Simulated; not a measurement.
# Ca2Cu4O8, PBE: a self-consistent calculation at fixed positions

Program: an electronic-structure code (development build), plane waves with its own PAW datasets. The cell is a known structure type with other elements put in, then strained and with its atoms displaced. It was generated, and needn't be a real material.

## Input

Lengths are in Å, energies in eV and positions fractional. Keys for the starting density, mixing and convergence are left out.

```yaml
crystal:
  lattice:
    - [0.047599, 5.815505, 0.051806]
    - [5.941512, 0.047599, -0.094947]
    - [3.074194, 2.888099, -4.866838]
  atoms:
    - { symbol: Ca, position: [0.380439, 0.129861, 0.741345] }
    - { symbol: Ca, position: [0.622859, 0.878526, 0.25111] }
    - { symbol: Cu, position: [0.505201, 0.504817, 0.996288] }
    - { symbol: Cu, position: [0.008228, 0.48692, 0.500855] }
    - { symbol: Cu, position: [0.00624, 0.502643, 0.001328] }
    - { symbol: Cu, position: [0.004566, 0.99751, 0.500969] }
    - { symbol: O, position: [0.36651, 0.483131, 0.353455] }
    - { symbol: O, position: [0.978316, 0.288767, 0.847987] }
    - { symbol: O, position: [0.78217, 0.167523, 0.354762] }
    - { symbol: O, position: [0.672385, 0.863951, 0.850691] }
    - { symbol: O, position: [0.637959, 0.51689, 0.639998] }
    - { symbol: O, position: [0.011553, 0.725273, 0.150679] }
    - { symbol: O, position: [0.225953, 0.831143, 0.65301] }
    - { symbol: O, position: [0.327632, 0.127609, 0.147275] }
kpoints:
  mp_grid: { grid: [4, 4, 4], shift: [0.0, 0.5, 0.0] }
magnetization:
  spin_polarized: false
scf:
  occupations: { method: fermi_dirac }
  lower_state_search: "off"
hamiltonian:
  pseudopotentials: { kind: paw }
  xc: pbe
basis:
  ecutwfc: 420
```

## Result

- Free energy: -34670.9209 eV per cell, -2476.4944 eV per atom (its zero depends on the PAW datasets)
- Energy extrapolated to zero smearing: -34670.8886 eV per cell
- Valence electrons: 144
- k-points at the start of the run: 32
- Spin: not polarised

Electrons near each atom are the smooth valence density's integral over a sphere (radii in Å: Ca 1.40, Cu 1.40, O 0.95). The spheres may overlap, only waves up to 11 Å⁻¹ are summed, and the values aren't ionic charges.

| Atom | Electrons |
|---|---|
| Ca 1 | 8.55 |
| Ca 2 | 8.54 |
| Cu 3 | 18.79 |
| Cu 4 | 19.18 |
| Cu 5 | 18.91 |
| Cu 6 | 19.05 |
| O 7 | 5.58 |
| O 8 | 5.57 |
| O 9 | 5.57 |
| O 10 | 5.57 |
| O 11 | 5.54 |
| O 12 | 5.55 |
| O 13 | 5.58 |
| O 14 | 5.55 |

Long-wave Fourier components of the smooth valence density, as its integral over the cell times exp(-iG·r), in electrons:

| h k l | d, Å | Re | Im |
|---|---|---|---|
| 0 1 1 | 5.138 | -22.8 | 1.62 |
| 1 0 0 | 5.026 | 23.0 | -0.96 |
| 0 1 0 | 4.991 | -23.0 | -0.31 |
| 1 0 1 | 4.945 | -22.5 | 0.78 |
| 0 0 1 | 4.843 | -0.85 | 0.52 |
| 1 1 1 | 4.189 | -0.28 | 0.94 |
| 1 -1 0 | 4.120 | -0.14 | 1.56 |
| 1 -1 -1 | 3.195 | -7.30 | -0.98 |
| 1 1 2 | 3.184 | 7.20 | 0.44 |
| 1 1 0 | 3.153 | -7.61 | -0.81 |
| 1 -1 1 | 3.084 | 7.33 | -1.15 |
| 0 2 1 | 2.969 | -10.9 | -3.93 |
| 2 0 1 | 2.907 | 10.1 | 0.24 |
| 0 1 2 | 2.876 | -26.8 | -1.67 |

This state isn't known to be the ground state.
